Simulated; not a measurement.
# Te6CdSc, r2SCAN: a self-consistent calculation at fixed positions

Program: an electronic-structure code (development build), plane waves with its own PAW datasets. The cell is a known structure type with other elements put in, at an estimated volume. It was generated, and needn't be a real material.

## Input

Lengths are in Å, energies in eV and positions fractional. Keys for the starting density, mixing and convergence are left out.

```yaml
crystal:
  lattice:
    - [7.23277, 0.0, 0.0]
    - [-3.616385, 6.263768, 0.0]
    - [-3.616385, 2.087923, 6.38265]
  atoms:
    - { symbol: Te, position: [0.385, 0.96, 0.21] }
    - { symbol: Te, position: [0.04, 0.215, 0.21] }
    - { symbol: Te, position: [0.785, 0.615, 0.21] }
    - { symbol: Te, position: [0.615, 0.04, 0.79] }
    - { symbol: Te, position: [0.96, 0.785, 0.79] }
    - { symbol: Te, position: [0.215, 0.385, 0.79] }
    - { symbol: Cd, position: [0.0, 0.0, 0.0] }
    - { symbol: Sc, position: [0.5, 0.5, 0.5] }
kpoints:
  mp_grid: { grid: [3, 3, 3], shift: [0.0, 0.0, 0.0] }
magnetization:
  spin_polarized: false
scf:
  occupations: { method: gaussian, width: 0.0637 }
  lower_state_search: "off"
hamiltonian:
  pseudopotentials: { kind: paw }
  xc: r2scan
basis:
  ecutwfc: 500
```

## Result

- Free energy: -52373.5747 eV per cell, -6546.6968 eV per atom (its zero depends on the PAW datasets)
- Energy extrapolated to zero smearing: -52373.5666 eV per cell
- Valence electrons: 127
- k-points at the start of the run: 6
- Spin: not polarised

Electrons near each atom are the smooth valence density's integral over a sphere (radii in Å: Te 1.40, Cd 1.40, Sc 1.40). The spheres may overlap, only waves up to 11 Å⁻¹ are summed, and the values aren't ionic charges.

| Atom | Electrons |
|---|---|
| Te 1 | 14.02 |
| Te 2 | 14.02 |
| Te 3 | 14.02 |
| Te 4 | 14.02 |
| Te 5 | 14.02 |
| Te 6 | 14.02 |
| Cd 7 | 19.45 |
| Sc 8 | 9.12 |

Long-wave Fourier components of the smooth valence density, as its integral over the cell times exp(-iG·r), in electrons:

| h k l | d, Å | Re | Im |
|---|---|---|---|
| 0 0 1 | 6.383 | 29.5 | 0.00 |
| 0 1 0 | 5.953 | 20.6 | 0.00 |
| 1 0 0 | 5.953 | 20.6 | 0.00 |
| 1 -1 -1 | 5.953 | 20.6 | 0.00 |
| 0 1 1 | 5.242 | 26.9 | 0.00 |
| 1 -1 0 | 5.242 | 26.9 | 0.00 |
| 1 0 -1 | 5.242 | 26.9 | 0.00 |
| 0 1 -1 | 3.803 | 26.3 | 0.00 |
| 1 0 1 | 3.803 | 26.3 | 0.00 |
| 1 -1 -2 | 3.803 | 26.3 | 0.00 |
| 1 -2 -1 | 3.616 | -8.25 | 0.00 |
| 1 1 0 | 3.616 | -8.25 | 0.00 |
| 2 -1 -1 | 3.616 | -8.25 | 0.00 |
| 1 0 -2 | 3.267 | -0.81 | 0.00 |

This state isn't known to be the ground state.
